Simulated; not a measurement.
# H3CaNi, r2SCAN: a self-consistent calculation at fixed positions

Program: an electronic-structure code (development build), plane waves with its own PAW datasets. The cell is a slab in vacuum. It was generated, and needn't be a real material.

## Input

Lengths are in Å, energies in eV and positions fractional. Keys for the starting density, mixing and convergence are left out.

```yaml
crystal:
  lattice:
    - [3.562634, 0.0, 0.0]
    - [-0.03652, -4.835605, 0.0]
    - [0.0, 0.0, 18.39166388]
  atoms:
    - { symbol: H, position: [0.018037, 0.882756, 0.46216591] }
    - { symbol: H, position: [0.008486, 0.372338, 0.46280776] }
    - { symbol: H, position: [0.496502, 0.615244, 0.53783409] }
    - { symbol: Ca, position: [0.492312, 0.116733, 0.53769123] }
    - { symbol: Ni, position: [0.005992, 0.623673, 0.53703434] }
kpoints:
  mp_grid: { grid: [5, 4, 1], shift: [0.0, 0.0, 0.0] }
magnetization:
  spin_polarized: false
scf:
  occupations: { method: methfessel_paxton, width: 0.0706 }
  lower_state_search: "off"
hamiltonian:
  pseudopotentials: { kind: paw }
  xc: r2scan
efield:
  axis: 3
  dipole_correction: true
  amplitude: 0.233
basis:
  ecutwfc: 500
```

## Result

- Free energy: -7713.7047 eV per cell, -1542.7409 eV per atom (its zero depends on the PAW datasets)
- Energy extrapolated to zero smearing: -7713.7042 eV per cell
- Valence electrons: 31
- k-points at the start of the run: 11
- Spin: not polarised

Electrons near each atom are the smooth valence density's integral over a sphere (radii in Å: H 0.66, Ca 1.40, Ni 1.38). The spheres may overlap, only waves up to 11 Å⁻¹ are summed, and the values aren't ionic charges.

| Atom | Electrons |
|---|---|
| H 1 | 0.58 |
| H 2 | 0.58 |
| H 3 | 0.66 |
| Ca 4 | 8.36 |
| Ni 5 | 17.49 |

Long-wave Fourier components of the smooth valence density, as its integral over the cell times exp(-iG·r), in electrons:

| h k l | d, Å | Re | Im |
|---|---|---|---|
| 0 0 1 | 18.392 | -29.8 | 6.09 |
| 0 0 2 | 9.196 | 26.3 | -11.4 |
| 0 0 3 | 6.131 | -21.3 | 15.4 |
| 0 1 0 | 4.836 | -6.54 | 6.83 |
| 0 1 1 | 4.677 | 4.76 | -8.13 |
| 0 1 -1 | 4.677 | 7.91 | -5.09 |
| 0 0 4 | 4.598 | 15.4 | -18.0 |
| 0 1 2 | 4.280 | -2.73 | 8.90 |
| 0 1 -2 | 4.280 | -8.77 | 3.07 |
| 0 1 3 | 3.797 | 0.61 | -9.09 |
| 0 1 -3 | 3.797 | 9.05 | -0.94 |
| 0 0 5 | 3.678 | -9.39 | 19.0 |
| 1 0 0 | 3.562 | 9.19 | -1.02 |
| 1 0 1 | 3.498 | -8.74 | 2.32 |

This state isn't known to be the ground state.
